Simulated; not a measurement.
# Ti2N2Br2, a composed functional: a self-consistent calculation at fixed positions

Program: an electronic-structure code (development build), plane waves with its own PAW datasets. The cell is strained, with displaced atoms. It was generated, and needn't be a real material.

## Input

Lengths are in Å, energies in eV and positions fractional. Keys for the starting density, mixing and convergence are left out.

```yaml
crystal:
  lattice:
    - [3.83943, 0.003051, 0.000542]
    - [0.002602, 3.27033, 0.002707]
    - [0.00115, 0.006736, 8.153935]
  atoms:
    - { symbol: Ti, position: [0.978513, 0.512222, 0.078385], spin: 1.0 }
    - { symbol: Ti, position: [0.513567, 0.983096, 0.916966], spin: 1.0 }
    - { symbol: "N", position: [0.98549, 0.989686, 0.936762] }
    - { symbol: "N", position: [0.496375, 0.489353, 0.029401] }
    - { symbol: Br, position: [0.985776, 0.997177, 0.316941] }
    - { symbol: Br, position: [0.526179, 0.527204, 0.663122] }
kpoints:
  mp_grid: { grid: [3, 3, 1], shift: [0, 0, 0] }
magnetization:
  spin_polarized: true
scf:
  occupations: { method: cold, width: 0.0201 }
hamiltonian:
  pseudopotentials: { kind: paw }
  xc: { exchange: pbe, correlation: pbe, exx: { coeff: 0.16 } }
basis:
  ecutwfc: 420
```

## Result

The hybrid ran on the mesh above. Its free energy and density were then corrected to a 5×6×3 mesh, by adding the change that a PBE run showed between the two meshes.

- Free energy: -11343.1791 eV per cell, -1890.5298 eV per atom (its zero depends on the PAW datasets)
- Valence electrons: 48
- k-points at the start of the run: 5
- Spin: collinear, with every site's spin moment under 0.01 μB

Electrons near each atom are the smooth valence density's integral over a sphere (radii in Å: Ti 1.40, N 1.02, Br 1.40). The spheres may overlap, only waves up to 11 Å⁻¹ are summed, and the values aren't ionic charges.

| Atom | Electrons |
|---|---|
| Ti 1 | 11.81 |
| Ti 2 | 12.26 |
| N 3 | 5.14 |
| N 4 | 5.23 |
| Br 5 | 6.16 |
| Br 6 | 6.13 |

Long-wave Fourier components of the smooth valence density, as the integral over the cell of the density times exp(-iG·r), in electrons:

| h k l | d, Å | Re | Im |
|---|---|---|---|
| 0 0 1 | 8.154 | 22.4 | 0.95 |
| 0 0 2 | 4.077 | 11.1 | 1.06 |
| 1 0 0 | 3.839 | -0.06 | 3.21 |
| 1 0 1 | 3.474 | -0.01 | -10.4 |
| 1 0 -1 | 3.473 | 0.40 | 13.2 |
| 0 1 0 | 3.270 | 0.02 | 2.06 |
| 0 1 1 | 3.037 | -0.66 | 4.67 |
| 0 1 -1 | 3.034 | 0.63 | -2.92 |
| 1 0 2 | 2.796 | -0.80 | -3.43 |
| 1 0 -2 | 2.795 | -1.19 | 4.68 |
| 0 0 3 | 2.718 | 9.28 | 2.23 |
| 0 1 2 | 2.553 | -1.57 | 17.4 |
| 0 1 -2 | 2.549 | -1.31 | -16.6 |
| 1 1 0 | 2.492 | -2.78 | -0.17 |

This state isn't known to be the ground state. A hybrid can settle in a wrong state on a partly filled d or f shell, so these values are doubtful.
